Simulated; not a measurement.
# Cr2P2, r2SCAN +U: a self-consistent calculation at fixed positions

Program: an electronic-structure code (development build), plane waves with its own PAW datasets. The cell is a known structure type with other elements put in, at an estimated volume. It was generated, and needn't be a real material.

## Input

Lengths are in Å, energies in eV and positions fractional. Keys for the starting density, mixing and convergence are left out.

```yaml
crystal:
  lattice:
    - [4.97042135, 2.48521068, 2.48521068]
    - [2.48521068, 4.97042135, 2.48521068]
    - [2.48521068, 2.48521068, 4.97042135]
  atoms:
    - { symbol: Cr, position: [0.0, 0.0, 0.0], spin: 3.0 }
    - { symbol: Cr, position: [0.5, 0.5, 0.5], spin: -3.0 }
    - { symbol: P, position: [0.25, 0.25, 0.25] }
    - { symbol: P, position: [0.75, 0.75, 0.75] }
kpoints:
  mp_grid: { grid: [6, 6, 6], shift: [0.0, 0.0, 0.0] }
magnetization:
  spin_polarized: true
scf:
  occupations: { method: fermi_dirac, width: 0.0138 }
hamiltonian:
  pseudopotentials: { kind: paw }
  xc: r2scan
  hubbard:
    projectors: all-electron-ortho-atomic
    sites: [{ species: Cr, l: d, u_eff: 5.47 }]
basis:
  ecutwfc: 500
```

## Result

- Free energy: -8279.5760 eV per cell, -2069.8940 eV per atom (its zero depends on the PAW datasets)
- Energy extrapolated to zero smearing: -8279.5756 eV per cell
- Valence electrons: 38
- k-points at the start of the run: 32
- Spin: collinear
- Total spin moment of the cell: about 0.0 μB

Electrons near each atom are the smooth valence density's integral over a sphere (radii in Å: Cr 1.40, P 1.39). The spheres may overlap, only waves up to 11 Å⁻¹ are summed, and the values aren't ionic charges. The spin moments are the program's own, from other spheres that don't overlap.

| Atom | Electrons | Spin moment, μB |
|---|---|---|
| Cr 1 | 13.33 | 3.53 |
| Cr 2 | 13.33 | -3.53 |
| P 3 | 4.79 | 0.00 |
| P 4 | 4.79 | 0.00 |

Long-wave Fourier components of the smooth valence density, as the integral over the cell of the density times exp(-iG·r), in electrons:

| h k l | d, Å | Re | Im |
|---|---|---|---|
| 2 2 2 | 2.870 | 14.9 | 0.00 |
| 0 1 1 | 2.870 | 14.9 | 0.00 |
| 1 0 1 | 2.870 | 14.9 | 0.00 |
| 1 1 0 | 2.870 | 14.9 | 0.00 |
| 1 2 1 | 2.485 | 18.4 | 0.00 |
| 1 1 2 | 2.485 | 18.4 | 0.00 |
| 2 1 1 | 2.485 | 18.4 | 0.00 |
| 2 3 3 | 1.757 | 11.5 | 0.00 |
| 3 3 2 | 1.757 | 11.5 | 0.00 |
| 3 2 3 | 1.757 | 11.5 | 0.00 |
| 0 1 -1 | 1.757 | 11.4 | 0.00 |
| 1 -1 0 | 1.757 | 11.4 | 0.00 |
| 1 0 -1 | 1.757 | 11.4 | 0.00 |
| 3 3 4 | 1.499 | 9.52 | 0.00 |

This state isn't known to be the ground state.
